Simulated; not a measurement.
# Tl3H2Mg4O5, PBE: a self-consistent calculation at fixed positions

Program: an electronic-structure code (development build), plane waves with its own PAW datasets. The cell is a stack of two films. It was generated, and needn't be a real material.

## Input

Lengths are in Å, energies in eV and positions fractional. Keys for the starting density, mixing and convergence are left out.

```yaml
crystal:
  lattice:
    - [3.209038, 0.019627, -0.035629]
    - [-1.339647, -2.954692, -0.029221]
    - [-0.224791, 0.305485, 20.844024]
  atoms:
    - { symbol: Tl, position: [0.222467, 0.704967, 0.082167] }
    - { symbol: Tl, position: [0.726958, 0.216131, 0.236555] }
    - { symbol: Tl, position: [0.217196, 0.706585, 0.397416] }
    - { symbol: H, position: [0.489674, 0.557164, 0.591639] }
    - { symbol: H, position: [0.142888, 0.912035, 0.621812] }
    - { symbol: Mg, position: [0.825942, 0.273763, 0.711443] }
    - { symbol: Mg, position: [0.806244, 0.238186, 0.504862] }
    - { symbol: Mg, position: [0.172044, 0.916765, 0.813348] }
    - { symbol: Mg, position: [0.523365, 0.539064, 0.909183] }
    - { symbol: O, position: [0.155671, 0.90215, 0.961361] }
    - { symbol: O, position: [0.479207, 0.579833, 0.762133] }
    - { symbol: O, position: [0.510416, 0.595312, 0.550099] }
    - { symbol: O, position: [0.136079, 0.922819, 0.666253] }
    - { symbol: O, position: [0.8124, 0.25227, 0.85909] }
kpoints:
  mp_grid: { grid: [6, 6, 1], shift: [0.5, 0.5, 0.5] }
magnetization:
  spin_polarized: false
scf:
  occupations: { method: fermi_dirac }
  lower_state_search: "off"
hamiltonian:
  pseudopotentials: { kind: paw }
  xc: pbe
basis:
  ecutwfc: 420
```

## Result

- Free energy: -44903.1044 eV per cell, -3207.3646 eV per atom (its zero depends on the PAW datasets)
- Energy extrapolated to zero smearing: -44903.0545 eV per cell
- Valence electrons: 111
- k-points at the start of the run: 18
- Spin: not polarised

Electrons near each atom are the smooth valence density's integral over a sphere (radii in Å: Tl 1.40, H 0.66, Mg 1.40, O 0.95). The spheres may overlap, only waves up to 11 Å⁻¹ are summed, and the values aren't ionic charges.

| Atom | Electrons |
|---|---|
| Tl 1 | 11.19 |
| Tl 2 | 11.24 |
| Tl 3 | 11.34 |
| H 4 | 1.33 |
| H 5 | 1.18 |
| Mg 6 | 9.49 |
| Mg 7 | 9.25 |
| Mg 8 | 9.55 |
| Mg 9 | 9.54 |
| O 10 | 5.51 |
| O 11 | 5.74 |
| O 12 | 5.98 |
| O 13 | 5.93 |
| O 14 | 5.76 |

Long-wave Fourier components of the smooth valence density, as its integral over the cell times exp(-iG·r), in electrons:

| h k l | d, Å | Re | Im |
|---|---|---|---|
| 0 0 1 | 20.833 | 1.76 | 17.9 |
| 0 0 2 | 10.417 | -3.55 | 8.90 |
| 0 0 3 | 6.944 | -10.3 | -4.21 |
| 0 0 4 | 5.208 | 4.71 | 3.67 |
| 0 0 5 | 4.167 | -9.75 | -4.13 |
| 0 0 6 | 3.472 | -14.3 | -15.9 |
| 0 0 7 | 2.976 | -13.4 | 26.2 |
| 0 1 0 | 2.946 | -3.76 | 2.95 |
| 0 1 -1 | 2.929 | -0.12 | 6.57 |
| 1 0 0 | 2.913 | 1.54 | -2.46 |
| 0 1 1 | 2.905 | 2.26 | 7.95 |
| 1 0 -1 | 2.898 | -1.45 | -9.30 |
| 1 0 1 | 2.873 | -2.19 | -8.05 |
| 0 1 -2 | 2.857 | -3.61 | 12.7 |

This state isn't known to be the ground state.
